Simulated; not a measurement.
# Zn4, r2SCAN: a self-consistent calculation at fixed positions

Program: an electronic-structure code (development build), plane waves with its own PAW datasets. The cell is disordered. It was generated, and needn't be a real material.

## Input

Lengths are in Å, energies in eV and positions fractional. Keys for the starting density, mixing and convergence are left out.

```yaml
crystal:
  lattice:
    - [4.430818, 0.245831, -0.072602]
    - [-0.27809, 3.802519, 0.177191]
    - [1.133861, 1.009578, 3.518853]
  atoms:
    - { symbol: Zn, position: [0.338997, 0.497803, 0.808583] }
    - { symbol: Zn, position: [0.80916, 0.756881, 0.917652] }
    - { symbol: Zn, position: [0.969988, 0.388682, 0.46664] }
    - { symbol: Zn, position: [0.519736, 0.116461, 0.334388] }
kpoints:
  mp_grid: { grid: [4, 5, 5], shift: [0.5, 0.0, 0.0] }
magnetization:
  spin_polarized: false
scf:
  occupations: { method: methfessel_paxton, width: 0.0301 }
  lower_state_search: "off"
hamiltonian:
  pseudopotentials: { kind: paw }
  xc: r2scan
basis:
  ecutwfc: 500
```

## Result

- Free energy: -13301.8106 eV per cell, -3325.4526 eV per atom (its zero depends on the PAW datasets)
- Energy extrapolated to zero smearing: -13301.8106 eV per cell
- Valence electrons: 48
- k-points at the start of the run: 50
- Spin: not polarised

Electrons near each atom are the smooth valence density's integral over a sphere (radii in Å: Zn 1.40). The spheres may overlap, only waves up to 11 Å⁻¹ are summed, and the values aren't ionic charges.

| Atom | Electrons |
|---|---|
| Zn 1 | 11.57 |
| Zn 2 | 11.56 |
| Zn 3 | 11.57 |
| Zn 4 | 11.51 |

Long-wave Fourier components of the smooth valence density, as its integral over the cell times exp(-iG·r), in electrons:

| h k l | d, Å | Re | Im |
|---|---|---|---|
| 1 0 0 | 4.215 | -1.74 | 3.89 |
| 0 1 0 | 3.638 | -9.09 | -3.03 |
| 0 0 1 | 3.490 | -2.31 | 3.24 |
| 1 0 1 | 3.231 | 1.24 | 5.22 |
| 0 1 1 | 3.015 | -9.70 | 3.70 |
| 1 -1 0 | 2.919 | -1.71 | 3.63 |
| 1 1 1 | 2.689 | -1.32 | 13.9 |
| 1 1 0 | 2.614 | -13.1 | 9.60 |
| 1 0 -1 | 2.351 | -5.85 | -0.56 |
| 1 -1 -1 | 2.268 | 23.1 | -14.2 |
| 1 -1 1 | 2.211 | 8.72 | 11.6 |
| 0 1 -1 | 2.207 | 8.54 | 22.2 |
| 2 0 1 | 2.122 | -23.3 | -7.48 |
| 2 0 0 | 2.107 | 4.80 | 11.2 |

This state isn't known to be the ground state.
